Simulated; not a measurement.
# Bi2In2O8, r2SCAN: a self-consistent calculation at fixed positions

Program: an electronic-structure code (development build), plane waves with its own PAW datasets. The cell is a known structure type with other elements put in, then strained and with its atoms displaced. It was generated, and needn't be a real material.

## Input

Lengths are in Å, energies in eV and positions fractional. Keys for the starting density, mixing and convergence are left out.

```yaml
crystal:
  lattice:
    - [-0.149037, 5.271294, -0.019687]
    - [2.749474, 2.555969, 5.822836]
    - [2.60621, 2.600314, -5.778705]
  atoms:
    - { symbol: Bi, position: [0.253898, 0.625223, 0.354815] }
    - { symbol: Bi, position: [0.764679, 0.357089, 0.632425] }
    - { symbol: In, position: [0.253154, 0.125715, 0.860718] }
    - { symbol: In, position: [0.757796, 0.856821, 0.143942] }
    - { symbol: O, position: [0.367216, 0.368062, 0.936035] }
    - { symbol: O, position: [0.149716, 0.055759, 0.630252] }
    - { symbol: O, position: [0.626097, 0.661769, 0.073285] }
    - { symbol: O, position: [0.871479, 0.92717, 0.355362] }
    - { symbol: O, position: [0.138255, 0.701273, 0.807625] }
    - { symbol: O, position: [0.392825, 0.177241, 0.282904] }
    - { symbol: O, position: [0.893274, 0.276904, 0.173262] }
    - { symbol: O, position: [0.615403, 0.819472, 0.714475] }
kpoints:
  mp_grid: { grid: [5, 4, 4], shift: [0.5, 0.0, 0.0] }
magnetization:
  spin_polarized: false
scf:
  occupations: { method: fermi_dirac, width: 0.0293 }
  lower_state_search: "off"
hamiltonian:
  pseudopotentials: { kind: paw }
  xc: r2scan
basis:
  ecutwfc: 500
```

## Result

- Free energy: -40574.8847 eV per cell, -3381.2404 eV per atom (its zero depends on the PAW datasets)
- Energy extrapolated to zero smearing: -40574.8661 eV per cell
- Valence electrons: 104
- k-points at the start of the run: 42
- Spin: not polarised

Electrons near each atom are the smooth valence density's integral over a sphere (radii in Å: Bi 1.40, In 1.40, O 0.95). The spheres may overlap, only waves up to 11 Å⁻¹ are summed, and the values aren't ionic charges.

| Atom | Electrons |
|---|---|
| Bi 1 | 12.40 |
| Bi 2 | 12.40 |
| In 3 | 13.49 |
| In 4 | 13.66 |
| O 5 | 5.71 |
| O 6 | 5.76 |
| O 7 | 5.82 |
| O 8 | 5.82 |
| O 9 | 5.58 |
| O 10 | 5.60 |
| O 11 | 5.70 |
| O 12 | 5.67 |

Long-wave Fourier components of the smooth valence density, as its integral over the cell times exp(-iG·r), in electrons:

| h k l | d, Å | Re | Im |
|---|---|---|---|
| 0 1 -1 | 5.800 | -9.10 | 0.35 |
| 0 1 0 | 5.014 | 4.22 | 0.94 |
| 0 0 1 | 4.923 | 3.38 | -1.12 |
| 1 0 1 | 4.808 | 1.71 | -0.77 |
| 1 1 0 | 4.784 | -1.85 | -0.28 |
| 1 0 0 | 3.900 | -0.08 | -1.15 |
| 1 1 1 | 3.714 | 2.21 | 0.56 |
| 1 -1 1 | 3.269 | 30.7 | -1.78 |
| 1 1 -1 | 3.204 | -30.7 | -0.22 |
| 0 2 -1 | 3.198 | -6.39 | -1.99 |
| 1 2 0 | 3.143 | -33.6 | -3.74 |
| 0 1 -2 | 3.128 | -5.67 | -1.61 |
| 1 -1 2 | 3.127 | 11.1 | -0.52 |
| 1 0 2 | 3.111 | 33.0 | -0.94 |

This state isn't known to be the ground state.
